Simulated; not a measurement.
# In2Li2, r2SCAN: a self-consistent calculation at fixed positions

Program: an electronic-structure code (development build), plane waves with its own PAW datasets. The cell matches entry 1539527 of the Crystallography Open Database, at 1.016 times its volume per atom.

## Input

Lengths are in Å, energies in eV and positions fractional. Keys for the starting density, mixing and convergence are left out.

```yaml
crystal:
  lattice:
    - [0.0, 3.411545, 3.411545]
    - [3.411545, 0.0, 3.411545]
    - [3.411545, 3.411545, 0.0]
  atoms:
    - { symbol: In, position: [0.0, 0.0, 0.0] }
    - { symbol: In, position: [0.25, 0.25, 0.25] }
    - { symbol: Li, position: [0.5, 0.5, 0.5] }
    - { symbol: Li, position: [0.75, 0.75, 0.75] }
kpoints:
  mp_grid: { grid: [5, 5, 5], shift: [0.0, 0.0, 0.0] }
magnetization:
  spin_polarized: false
scf:
  occupations: { method: fermi_dirac, width: 0.111 }
  lower_state_search: "off"
hamiltonian:
  pseudopotentials: { kind: paw }
  xc: r2scan
basis:
  ecutwfc: 500
```

## Result

- Free energy: -11635.2471 eV per cell, -2908.8118 eV per atom (its zero depends on the PAW datasets)
- Energy extrapolated to zero smearing: -11635.2310 eV per cell
- Valence electrons: 32
- k-points at the start of the run: 10
- Spin: not polarised

Electrons near each atom are the smooth valence density's integral over a sphere (radii in Å: In 1.40, Li 1.40). The spheres may overlap, only waves up to 11 Å⁻¹ are summed, and the values aren't ionic charges.

| Atom | Electrons |
|---|---|
| In 1 | 11.52 |
| In 2 | 11.52 |
| Li 3 | 2.55 |
| Li 4 | 2.55 |

Long-wave Fourier components of the smooth valence density, as its integral over the cell times exp(-iG·r), in electrons:

| h k l | d, Å | Re | Im |
|---|---|---|---|
| 0 0 1 | 3.939 | 7.20 | -7.20 |
| 0 1 0 | 3.939 | 7.20 | -7.20 |
| 1 0 0 | 3.939 | 7.20 | -7.20 |
| 1 1 1 | 3.939 | 7.20 | 7.20 |
| 0 1 -1 | 2.412 | 15.2 | 0.00 |
| 1 0 -1 | 2.412 | 15.2 | 0.00 |
| 1 1 2 | 2.412 | 15.2 | 0.00 |
| 1 -1 0 | 2.412 | 15.2 | 0.00 |
| 1 2 1 | 2.412 | 15.2 | 0.00 |
| 2 1 1 | 2.412 | 15.2 | 0.00 |
| 0 1 2 | 2.057 | 3.37 | 3.37 |
| 0 2 1 | 2.057 | 3.37 | 3.37 |
| 1 0 2 | 2.057 | 3.37 | 3.37 |
| 1 1 -1 | 2.057 | 3.37 | -3.37 |

This state isn't known to be the ground state.
